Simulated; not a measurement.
# Rh2Bi2Tl, a composed functional: a self-consistent calculation at fixed positions

Program: an electronic-structure code (development build), plane waves with its own PAW datasets. The cell is a crystal's, with a point defect. It was generated, and needn't be a real material.

## Input

Lengths are in Å, energies in eV and positions fractional. Keys for the starting density, mixing and convergence are left out.

```yaml
crystal:
  lattice:
    - [4.471414, -0.031036, -0.006233]
    - [-2.262585, 3.712828, 0.006167]
    - [-0.008622, 0.004871, 6.008295]
  atoms:
    - { symbol: Rh, position: [0.025263, 0.018768, 0.03451] }
    - { symbol: Rh, position: [0.943109, 0.942651, 0.503068] }
    - { symbol: Bi, position: [0.305117, 0.663885, 0.265929] }
    - { symbol: Bi, position: [0.629254, 0.292856, 0.80105] }
    - { symbol: Tl, position: [0.31355, 0.597771, 0.714513] }
kpoints:
  mp_grid: { grid: [5, 5, 3], shift: [0.0, 0.0, 0.0] }
magnetization:
  spin_polarized: false
scf:
  occupations: { method: gaussian, width: 0.2022 }
  lower_state_search: "off"
hamiltonian:
  pseudopotentials: { kind: paw }
  xc: { exchange: r2scan, correlation: pbesol }
basis:
  ecutwfc: 500
```

## Result

- Free energy: -49166.8072 eV per cell, -9833.3614 eV per atom (its zero depends on the PAW datasets)
- Energy extrapolated to zero smearing: -49166.7849 eV per cell
- Valence electrons: 77
- k-points at the start of the run: 38
- Spin: not polarised

Electrons near each atom are the smooth valence density's integral over a sphere (radii in Å: Rh 1.40, Bi 1.40, Tl 1.40). The spheres may overlap, only waves up to 11 Å⁻¹ are summed, and the values aren't ionic charges.

| Atom | Electrons |
|---|---|
| Rh 1 | 16.34 |
| Rh 2 | 16.35 |
| Bi 3 | 12.95 |
| Bi 4 | 13.24 |
| Tl 5 | 11.90 |

Long-wave Fourier components of the smooth valence density, as its integral over the cell times exp(-iG·r), in electrons:

| h k l | d, Å | Re | Im |
|---|---|---|---|
| 0 0 1 | 6.008 | -0.07 | 6.97 |
| 1 -1 0 | 3.850 | 12.4 | 7.04 |
| 1 0 0 | 3.802 | 11.1 | -7.51 |
| 0 1 0 | 3.697 | 9.82 | 6.68 |
| 1 -1 -1 | 3.247 | -7.07 | -2.39 |
| 1 -1 1 | 3.237 | 5.50 | -7.63 |
| 1 0 -1 | 3.215 | 6.95 | 6.13 |
| 1 0 1 | 3.211 | -8.14 | -9.23 |
| 0 1 1 | 3.151 | 11.6 | -15.3 |
| 0 1 -1 | 3.146 | -8.77 | -3.61 |
| 0 0 2 | 3.004 | 0.31 | -1.66 |
| 1 -1 -2 | 2.372 | 19.2 | 0.69 |
| 1 -1 2 | 2.365 | 27.2 | -11.2 |
| 1 0 -2 | 2.359 | 26.3 | 13.7 |

This state isn't known to be the ground state.
